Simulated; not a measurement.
# Sr2F2Cl2, PBE: a self-consistent calculation at fixed positions

Program: an electronic-structure code (development build), plane waves with its own PAW datasets. The cell is strained, with displaced atoms. It was generated, and needn't be a real material.

## Input

Lengths are in Å, energies in eV and positions fractional. Keys for the starting density, mixing and convergence are left out.

```yaml
crystal:
  lattice:
    - [4.020694, 0.105721, 0.092693]
    - [0.105721, 4.206085, -0.013746]
    - [0.156316, -0.023181, 6.958029]
  atoms:
    - { symbol: Sr, position: [0.304894, 0.209802, 0.201752] }
    - { symbol: Sr, position: [0.771494, 0.720999, 0.813497] }
    - { symbol: F, position: [0.803831, 0.282501, 0.989155] }
    - { symbol: F, position: [0.258687, 0.802811, 0.03875] }
    - { symbol: Cl, position: [0.259364, 0.257872, 0.644001] }
    - { symbol: Cl, position: [0.720932, 0.790384, 0.34927] }
kpoints:
  mp_grid: { grid: [5, 4, 3], shift: [0.5, 0.5, 0.0] }
magnetization:
  spin_polarized: false
scf:
  occupations: { method: fermi_dirac }
  lower_state_search: "off"
hamiltonian:
  pseudopotentials: { kind: paw }
  xc: pbe
basis:
  ecutwfc: 420
```

## Result

- Free energy: -10876.9196 eV per cell, -1812.8199 eV per atom (its zero depends on the PAW datasets)
- Energy extrapolated to zero smearing: -10876.9196 eV per cell
- Valence electrons: 48
- k-points at the start of the run: 30
- Spin: not polarised

Electrons near each atom are the smooth valence density's integral over a sphere (radii in Å: Sr 1.40, F 0.96, Cl 1.28). The spheres may overlap, only waves up to 11 Å⁻¹ are summed, and the values aren't ionic charges.

| Atom | Electrons |
|---|---|
| Sr 1 | 8.23 |
| Sr 2 | 8.06 |
| F 3 | 6.75 |
| F 4 | 6.77 |
| Cl 5 | 6.26 |
| Cl 6 | 6.30 |

Long-wave Fourier components of the smooth valence density, as its integral over the cell times exp(-iG·r), in electrons:

| h k l | d, Å | Re | Im |
|---|---|---|---|
| 0 0 1 | 6.952 | 11.5 | -1.65 |
| 0 1 0 | 4.202 | 2.24 | -0.31 |
| 1 0 0 | 4.014 | -0.72 | -0.12 |
| 0 1 -1 | 3.609 | 1.71 | 4.31 |
| 0 1 1 | 3.583 | -1.31 | -3.54 |
| 1 0 1 | 3.547 | -2.93 | 3.76 |
| 0 0 2 | 3.476 | 0.45 | -1.28 |
| 1 0 -1 | 3.409 | 6.84 | -2.50 |
| 1 1 0 | 2.980 | -6.44 | -4.08 |
| 1 -1 0 | 2.830 | 3.45 | -3.16 |
| 1 1 1 | 2.767 | 10.3 | -5.63 |
| 1 1 -1 | 2.712 | 9.78 | -4.30 |
| 0 1 -2 | 2.689 | 7.67 | 0.70 |
| 1 0 2 | 2.689 | -11.4 | 1.56 |

This state isn't known to be the ground state.
